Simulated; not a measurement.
# Fe4S7, PBE: a self-consistent calculation at fixed positions

Program: an electronic-structure code (development build), plane waves with its own PAW datasets. The cell is a crystal's, with a point defect. It was generated, and needn't be a real material.

## Input

Lengths are in Å, energies in eV and positions fractional. Keys for the starting density, mixing and convergence are left out.

```yaml
crystal:
  lattice:
    - [5.53256, -0.037613, -0.043031]
    - [-0.037613, 5.482022, -0.040514]
    - [-0.043031, -0.040514, 5.505408]
  atoms:
    - { symbol: Fe, position: [0.00496, 0.013949, 0.010945] }
    - { symbol: Fe, position: [0.524064, 0.992352, 0.507505] }
    - { symbol: Fe, position: [0.482968, 0.503833, 0.009145] }
    - { symbol: Fe, position: [0.008962, 0.507118, 0.485083] }
    - { symbol: S, position: [0.416945, 0.396511, 0.374292] }
    - { symbol: S, position: [0.119337, 0.61596, 0.874437] }
    - { symbol: S, position: [0.881318, 0.11541, 0.635001] }
    - { symbol: S, position: [0.616089, 0.883148, 0.114578] }
    - { symbol: S, position: [0.896665, 0.399213, 0.112603] }
    - { symbol: S, position: [0.113197, 0.895675, 0.370962] }
    - { symbol: S, position: [0.394133, 0.114804, 0.898486] }
kpoints:
  mp_grid: { grid: [3, 4, 3], shift: [0.5, 0.5, 0.0] }
magnetization:
  spin_polarized: false
scf:
  occupations: { method: fermi_dirac }
  lower_state_search: "off"
hamiltonian:
  pseudopotentials: { kind: paw }
  xc: pbe
basis:
  ecutwfc: 420
```

## Result

- Free energy: -24238.6184 eV per cell, -2203.5108 eV per atom (its zero depends on the PAW datasets)
- Energy extrapolated to zero smearing: -24238.5184 eV per cell
- Valence electrons: 106
- k-points at the start of the run: 18
- Spin: not polarised

Electrons near each atom are the smooth valence density's integral over a sphere (radii in Å: Fe 1.40, S 1.32). The spheres may overlap, only waves up to 11 Å⁻¹ are summed, and the values aren't ionic charges.

| Atom | Electrons |
|---|---|
| Fe 1 | 16.35 |
| Fe 2 | 15.89 |
| Fe 3 | 16.22 |
| Fe 4 | 15.94 |
| S 5 | 5.33 |
| S 6 | 5.55 |
| S 7 | 5.51 |
| S 8 | 5.56 |
| S 9 | 5.56 |
| S 10 | 5.49 |
| S 11 | 5.55 |

Long-wave Fourier components of the smooth valence density, as its integral over the cell times exp(-iG·r), in electrons:

| h k l | d, Å | Re | Im |
|---|---|---|---|
| 1 0 0 | 5.532 | 3.14 | -3.03 |
| 0 0 1 | 5.504 | 4.46 | -5.77 |
| 0 1 0 | 5.481 | 3.14 | -2.33 |
| 1 0 -1 | 3.933 | -2.65 | -2.20 |
| 1 -1 0 | 3.921 | -3.43 | 4.82 |
| 0 1 -1 | 3.913 | -3.47 | -3.96 |
| 1 0 1 | 3.872 | -0.69 | -1.35 |
| 1 1 0 | 3.867 | 0.15 | 5.82 |
| 0 1 1 | 3.855 | 0.03 | 3.15 |
| 1 1 -1 | 3.197 | 39.5 | -3.48 |
| 1 -1 -1 | 3.194 | 40.6 | 3.40 |
| 1 -1 1 | 3.193 | 38.8 | -3.53 |
| 1 1 1 | 3.133 | 34.9 | -5.68 |
| 2 0 0 | 2.766 | 45.9 | -1.06 |

This state isn't known to be the ground state.
